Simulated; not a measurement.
# RuMg2H6, LDA: a self-consistent calculation at fixed positions

Program: an electronic-structure code (development build), plane waves with its own PAW datasets. The cell is a known structure type with other elements put in, then strained and with its atoms displaced. It was generated, and needn't be a real material.

## Input

Lengths are in Å, energies in eV and positions fractional. Keys for the starting density, mixing and convergence are left out.

```yaml
crystal:
  lattice:
    - [0.001163, 3.421033, 3.403872]
    - [3.401629, 0.003605, 3.40143]
    - [3.382161, 3.399123, 0.023073]
  atoms:
    - { symbol: Ru, position: [0.022164, 0.001533, 0.002977] }
    - { symbol: Mg, position: [0.231693, 0.281393, 0.258234] }
    - { symbol: Mg, position: [0.718597, 0.762662, 0.78151] }
    - { symbol: H, position: [0.771865, 0.224156, 0.215306] }
    - { symbol: H, position: [0.201348, 0.81439, 0.195109] }
    - { symbol: H, position: [0.213665, 0.772704, 0.794511] }
    - { symbol: H, position: [0.785746, 0.204407, 0.772063] }
    - { symbol: H, position: [0.236033, 0.213887, 0.780417] }
    - { symbol: H, position: [0.786242, 0.767517, 0.229516] }
kpoints:
  mp_grid: { grid: [5, 5, 5], shift: [0.5, 0.0, 0.5] }
magnetization:
  spin_polarized: false
scf:
  occupations: { method: fermi_dirac, width: 0.0106 }
  lower_state_search: "off"
hamiltonian:
  pseudopotentials: { kind: paw }
  xc: lda
basis:
  ecutwfc: 420
```

## Result

- Free energy: -9655.1292 eV per cell, -1072.7921 eV per atom (its zero depends on the PAW datasets)
- Energy extrapolated to zero smearing: -9655.1292 eV per cell
- Valence electrons: 42
- k-points at the start of the run: 63
- Spin: not polarised

Electrons near each atom are the smooth valence density's integral over a sphere (radii in Å: Ru 1.40, Mg 1.40, H 0.66). The spheres may overlap, only waves up to 11 Å⁻¹ are summed, and the values aren't ionic charges.

| Atom | Electrons |
|---|---|
| Ru 1 | 16.85 |
| Mg 2 | 8.86 |
| Mg 3 | 8.87 |
| H 4 | 0.78 |
| H 5 | 1.08 |
| H 6 | 0.78 |
| H 7 | 0.70 |
| H 8 | 0.82 |
| H 9 | 0.71 |

Long-wave Fourier components of the smooth valence density, as its integral over the cell times exp(-iG·r), in electrons:

| h k l | d, Å | Re | Im |
|---|---|---|---|
| 1 1 1 | 3.933 | 13.0 | -2.05 |
| 1 0 0 | 3.931 | 12.1 | -1.79 |
| 0 1 0 | 3.928 | 12.0 | 0.00 |
| 0 0 1 | 3.898 | 14.0 | -0.34 |
| 1 0 1 | 3.408 | -2.54 | -2.59 |
| 0 1 1 | 3.391 | -1.99 | 3.72 |
| 1 1 0 | 3.391 | -2.58 | -1.87 |
| 2 1 1 | 2.413 | 18.9 | -1.60 |
| 1 -1 0 | 2.410 | 18.8 | 2.46 |
| 1 2 1 | 2.405 | 18.7 | -4.44 |
| 1 1 2 | 2.397 | 18.8 | -4.59 |
| 0 1 -1 | 2.395 | 19.2 | 0.02 |
| 1 0 -1 | 2.391 | 18.6 | 2.52 |
| 2 0 1 | 2.059 | 5.35 | -1.85 |

This state isn't known to be the ground state.
